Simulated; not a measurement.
# Ag3Bi3Au6, PBE with spin-orbit coupling: a self-consistent calculation at fixed positions

Program: an electronic-structure code (development build), plane waves with its own PAW datasets. The cell is a known structure type with other elements put in, then strained and with its atoms displaced. It was generated, and needn't be a real material.

## Input

Lengths are in Å, energies in eV and positions fractional. Keys for the starting density, mixing and convergence are left out.

```yaml
crystal:
  lattice:
    - [2.009755, 3.47686, -0.003662]
    - [-2.006784, 3.475145, -0.002916]
    - [-0.003493, -0.017784, 18.797622]
  atoms:
    - { symbol: Ag, position: [0.965515, 0.052262, 0.005941] }
    - { symbol: Ag, position: [0.404861, 0.343756, 0.680801] }
    - { symbol: Ag, position: [0.688233, 0.681414, 0.314061] }
    - { symbol: Bi, position: [0.015639, 0.930218, 0.478477] }
    - { symbol: Bi, position: [0.259182, 0.333342, 0.170668] }
    - { symbol: Bi, position: [0.698132, 0.621999, 0.828699] }
    - { symbol: Au, position: [0.009425, 0.020454, 0.254199] }
    - { symbol: Au, position: [0.020306, 0.999052, 0.745399] }
    - { symbol: Au, position: [0.319269, 0.329167, 0.926789] }
    - { symbol: Au, position: [0.649344, 0.651584, 0.069512] }
    - { symbol: Au, position: [0.365321, 0.268805, 0.41745] }
    - { symbol: Au, position: [0.723573, 0.670373, 0.594513] }
kpoints:
  mp_grid: { grid: [5, 5, 1], shift: [0.0, 0.0, 0.0] }
magnetization:
  noncollinear: true
  spin_orbit: true
scf:
  occupations: { method: fermi_dirac }
hamiltonian:
  pseudopotentials: { kind: paw_fr }
  xc: pbe
basis:
  ecutwfc: 420
```

## Result

- Free energy: -139210.3656 eV per cell, -11600.8638 eV per atom (its zero depends on the PAW datasets)
- Energy extrapolated to zero smearing: -139210.2759 eV per cell
- Valence electrons: 216
- k-points at the start of the run: 13
- Spin: spinor wavefunctions, with every site's spin moment under 0.01 μB

Electrons near each atom are the smooth valence density's integral over a sphere (radii in Å: Ag 1.40, Bi 1.40, Au 1.40). The spheres may overlap, only waves up to 11 Å⁻¹ are summed, and the values aren't ionic charges.

| Atom | Electrons |
|---|---|
| Ag 1 | 18.28 |
| Ag 2 | 18.21 |
| Ag 3 | 18.20 |
| Bi 4 | 13.04 |
| Bi 5 | 12.94 |
| Bi 6 | 12.90 |
| Au 7 | 18.10 |
| Au 8 | 18.04 |
| Au 9 | 17.83 |
| Au 10 | 17.94 |
| Au 11 | 18.06 |
| Au 12 | 17.72 |

Long-wave Fourier components of the smooth valence density, as its integral over the cell times exp(-iG·r), in electrons:

| h k l | d, Å | Re | Im |
|---|---|---|---|
| 0 0 1 | 18.798 | 3.87 | -1.31 |
| 0 0 2 | 9.399 | -5.54 | 0.72 |
| 0 0 3 | 6.266 | 26.4 | -5.51 |
| 0 0 4 | 4.699 | 18.2 | 5.73 |
| 0 0 5 | 3.760 | -2.03 | -16.5 |
| 1 0 0 | 3.479 | 4.38 | 6.04 |
| 0 1 0 | 3.477 | 1.18 | -5.08 |
| 1 1 0 | 3.476 | -3.80 | -2.29 |
| 1 0 -1 | 3.422 | 4.53 | 4.15 |
| 1 0 1 | 3.420 | 8.44 | -6.79 |
| 1 1 -1 | 3.419 | 19.6 | -18.4 |
| 0 1 -1 | 3.419 | -6.34 | -0.75 |
| 0 1 1 | 3.418 | 3.59 | -15.0 |
| 1 1 1 | 3.417 | -3.08 | -4.24 |

This state isn't known to be the ground state.
